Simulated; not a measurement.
# Rb4Sn2Sb4, a composed functional: a self-consistent calculation at fixed positions

Program: an electronic-structure code (development build), plane waves with its own PAW datasets. The cell is a known structure type with other elements put in, then strained and with its atoms displaced. It was generated, and needn't be a real material.

## Input

Lengths are in Å, energies in eV and positions fractional. Keys for the starting density, mixing and convergence are left out.

```yaml
crystal:
  lattice:
    - [0.012445, 0.006576, 7.194748]
    - [7.244137, -3.844803, 3.606369]
    - [7.235568, 3.85207, -3.581318]
  atoms:
    - { symbol: Rb, position: [0.34572, 0.003994, 0.701354] }
    - { symbol: Rb, position: [0.642903, 0.98443, 0.275665] }
    - { symbol: Rb, position: [0.170488, 0.684298, 0.018106] }
    - { symbol: Rb, position: [0.830148, 0.312501, 0.992098] }
    - { symbol: Sn, position: [0.248087, 0.491208, 0.512518] }
    - { symbol: Sn, position: [0.779978, 0.485697, 0.515119] }
    - { symbol: Sb, position: [0.345162, 0.766859, 0.420907] }
    - { symbol: Sb, position: [0.691259, 0.20899, 0.600184] }
    - { symbol: Sb, position: [0.213752, 0.381533, 0.80591] }
    - { symbol: Sb, position: [0.815039, 0.577627, 0.208741] }
kpoints:
  mp_grid: { grid: [2, 2, 2], shift: [0, 0, 0] }
magnetization:
  spin_polarized: false
scf:
  occupations: { method: fermi_dirac }
hamiltonian:
  pseudopotentials: { kind: paw }
  xc: { preset: r2scan0, exx: 0.252 }
basis:
  ecutwfc: 500
```

## Result

The hybrid ran on the mesh above. Its free energy and density were then corrected to a 4×3×3 mesh, by adding the change that an r2SCAN run showed between the two meshes.

- Free energy: -51188.4463 eV per cell, -5118.8446 eV per atom (its zero depends on the PAW datasets)
- Valence electrons: 124
- k-points at the start of the run: 8
- Spin: not polarised

Electrons near each atom are the smooth valence density's integral over a sphere (radii in Å: Rb 1.40, Sn 1.40, Sb 1.40). The spheres may overlap, only waves up to 11 Å⁻¹ are summed, and the values aren't ionic charges.

| Atom | Electrons |
|---|---|
| Rb 1 | 7.46 |
| Rb 2 | 7.46 |
| Rb 3 | 7.46 |
| Rb 4 | 7.46 |
| Sn 5 | 12.36 |
| Sn 6 | 12.41 |
| Sb 7 | 13.23 |
| Sb 8 | 13.22 |
| Sb 9 | 13.31 |
| Sb 10 | 13.23 |

Long-wave Fourier components of the smooth valence density, as its integral over the cell times exp(-iG·r), in electrons:

| h k l | d, Å | Re | Im |
|---|---|---|---|
| 0 1 1 | 7.240 | 36.1 | 0.30 |
| 0 0 1 | 6.804 | -27.8 | 2.54 |
| 0 1 0 | 6.798 | -32.4 | -3.74 |
| 1 1 0 | 6.452 | -2.77 | -2.19 |
| 1 0 -1 | 6.434 | -2.08 | 0.44 |
| 1 0 0 | 5.263 | -3.01 | 0.12 |
| 1 1 -1 | 5.253 | 0.83 | 0.86 |
| 1 1 1 | 4.263 | -20.8 | 3.66 |
| 1 2 0 | 4.256 | 21.6 | 3.36 |
| 1 -1 -1 | 4.250 | 19.8 | -5.53 |
| 1 0 -2 | 4.248 | -21.6 | -0.98 |
| 0 1 2 | 4.092 | -28.3 | 2.13 |
| 0 2 1 | 4.088 | -25.2 | -3.04 |
| 1 2 1 | 4.015 | -1.65 | 2.93 |

This state isn't known to be the ground state.
